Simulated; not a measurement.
# MnSb2O6Co2F4, r2SCAN: a self-consistent calculation at fixed positions

Program: an electronic-structure code (development build), plane waves with its own PAW datasets. The cell is a stack of two films. It was generated, and needn't be a real material.

## Input

Lengths are in Å, energies in eV and positions fractional. Keys for the starting density, mixing and convergence are left out.

```yaml
crystal:
  lattice:
    - [4.950128, 0.021148, 0.016918]
    - [-0.019987, -4.794123, -0.074435]
    - [0.028717, 0.13369, 8.36357]
  atoms:
    - { symbol: Mn, position: [0.771678, 0.428655, 0.104055] }
    - { symbol: Sb, position: [0.745641, 0.898478, 0.477146] }
    - { symbol: Sb, position: [0.227827, 0.883175, 0.300416] }
    - { symbol: O, position: [0.122492, 0.664091, 0.091849] }
    - { symbol: O, position: [0.552446, 0.6586, 0.29098] }
    - { symbol: O, position: [0.107087, 0.683806, 0.454313] }
    - { symbol: O, position: [0.443517, 0.151456, 0.460145] }
    - { symbol: O, position: [0.360736, 0.111531, 0.084708] }
    - { symbol: O, position: [0.940256, 0.163396, 0.287726] }
    - { symbol: Co, position: [0.23434, 0.163523, 0.687572] }
    - { symbol: Co, position: [0.784023, 0.664228, 0.836053] }
    - { symbol: F, position: [0.57121, 0.463458, 0.678117] }
    - { symbol: F, position: [0.053012, 0.388602, 0.862516] }
    - { symbol: F, position: [0.993215, 0.838147, 0.65965] }
    - { symbol: F, position: [0.423287, 0.956802, 0.851791] }
kpoints:
  mp_grid: { grid: [4, 4, 2], shift: [0.0, 0.0, 0.0] }
magnetization:
  spin_polarized: false
scf:
  occupations: { method: fermi_dirac }
  lower_state_search: "off"
hamiltonian:
  pseudopotentials: { kind: paw }
  xc: r2scan
basis:
  ecutwfc: 500
```

## Result

- Free energy: -33795.9202 eV per cell, -2253.0613 eV per atom (its zero depends on the PAW datasets)
- Energy extrapolated to zero smearing: -33795.7035 eV per cell
- Valence electrons: 143
- k-points at the start of the run: 20
- Spin: not polarised

Electrons near each atom are the smooth valence density's integral over a sphere (radii in Å: Mn 1.40, Sb 1.40, O 0.95, Co 1.39, F 0.96). The spheres may overlap, only waves up to 11 Å⁻¹ are summed, and the values aren't ionic charges.

| Atom | Electrons |
|---|---|
| Mn 1 | 13.91 |
| Sb 2 | 13.46 |
| Sb 3 | 14.27 |
| O 4 | 5.53 |
| O 5 | 5.73 |
| O 6 | 5.92 |
| O 7 | 5.72 |
| O 8 | 5.37 |
| O 9 | 5.66 |
| Co 10 | 16.39 |
| Co 11 | 16.52 |
| F 12 | 6.68 |
| F 13 | 6.71 |
| F 14 | 6.84 |
| F 15 | 6.63 |

Long-wave Fourier components of the smooth valence density, as its integral over the cell times exp(-iG·r), in electrons:

| h k l | d, Å | Re | Im |
|---|---|---|---|
| 0 0 1 | 8.360 | -6.63 | 7.19 |
| 1 0 0 | 4.950 | 7.94 | 0.75 |
| 0 1 0 | 4.792 | 6.99 | 12.4 |
| 1 0 1 | 4.272 | 2.00 | 9.10 |
| 1 0 -1 | 4.247 | 3.88 | 6.38 |
| 0 1 -1 | 4.215 | -29.4 | -1.46 |
| 0 0 2 | 4.180 | -16.6 | 3.06 |
| 0 1 1 | 4.102 | -19.4 | -9.06 |
| 1 -1 0 | 3.457 | 9.18 | -33.9 |
| 1 1 0 | 3.429 | -20.8 | -19.8 |
| 1 -1 1 | 3.226 | -8.25 | 17.5 |
| 1 0 2 | 3.204 | -8.46 | 11.1 |
| 0 1 -2 | 3.200 | 21.4 | -5.22 |
| 1 1 -1 | 3.192 | -6.25 | 9.73 |

This state isn't known to be the ground state.
